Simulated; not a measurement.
# PdSn3N, r2SCAN: a self-consistent calculation at fixed positions

Program: an electronic-structure code (development build), plane waves with its own PAW datasets. The cell is a known structure type with other elements put in, then strained and with its atoms displaced. It was generated, and needn't be a real material.

## Input

Lengths are in Å, energies in eV and positions fractional. Keys for the starting density, mixing and convergence are left out.

```yaml
crystal:
  lattice:
    - [4.798924, -0.118778, 0.238602]
    - [-0.118778, 4.644443, 0.06105]
    - [0.238602, 0.06105, 4.655247]
  atoms:
    - { symbol: Pd, position: [0.992295, 0.006326, 0.008] }
    - { symbol: Sn, position: [0.010908, 0.484859, 0.510055] }
    - { symbol: Sn, position: [0.515895, 0.002973, 0.479954] }
    - { symbol: Sn, position: [0.51676, 0.529283, 0.998372] }
    - { symbol: "N", position: [0.517843, 0.529783, 0.490095] }
kpoints:
  mp_grid: { grid: [4, 4, 4], shift: [0.0, 0.0, 0.5] }
magnetization:
  spin_polarized: false
scf:
  occupations: { method: cold, width: 0.0394 }
  lower_state_search: "off"
hamiltonian:
  pseudopotentials: { kind: paw }
  xc: r2scan
basis:
  ecutwfc: 500
```

## Result

- Free energy: -25483.6690 eV per cell, -5096.7338 eV per atom (its zero depends on the PAW datasets)
- Energy extrapolated to zero smearing: -25483.6692 eV per cell
- Valence electrons: 65
- k-points at the start of the run: 32
- Spin: not polarised

Electrons near each atom are the smooth valence density's integral over a sphere (radii in Å: Pd 1.40, Sn 1.40, N 1.02). The spheres may overlap, only waves up to 11 Å⁻¹ are summed, and the values aren't ionic charges.

| Atom | Electrons |
|---|---|
| Pd 1 | 17.05 |
| Sn 2 | 12.10 |
| Sn 3 | 12.18 |
| Sn 4 | 12.15 |
| N 5 | 4.82 |

Long-wave Fourier components of the smooth valence density, as its integral over the cell times exp(-iG·r), in electrons:

| h k l | d, Å | Re | Im |
|---|---|---|---|
| 1 0 0 | 4.776 | -0.06 | 2.70 |
| 0 1 0 | 4.639 | 0.17 | 0.93 |
| 0 0 1 | 4.636 | -0.01 | -1.57 |
| 1 0 1 | 3.510 | 7.79 | 2.10 |
| 1 -1 0 | 3.418 | 7.66 | 4.32 |
| 0 1 1 | 3.329 | 7.57 | -0.72 |
| 1 1 0 | 3.244 | 6.89 | -2.61 |
| 0 1 -1 | 3.231 | 7.37 | 3.54 |
| 1 0 -1 | 3.169 | 7.00 | -0.27 |
| 1 -1 1 | 2.820 | 30.6 | -0.71 |
| 1 1 1 | 2.778 | 30.2 | -1.99 |
| 1 -1 -1 | 2.687 | 29.1 | -0.28 |
| 1 1 -1 | 2.552 | 27.5 | -1.43 |
| 2 0 0 | 2.388 | 31.2 | -3.22 |

This state isn't known to be the ground state.
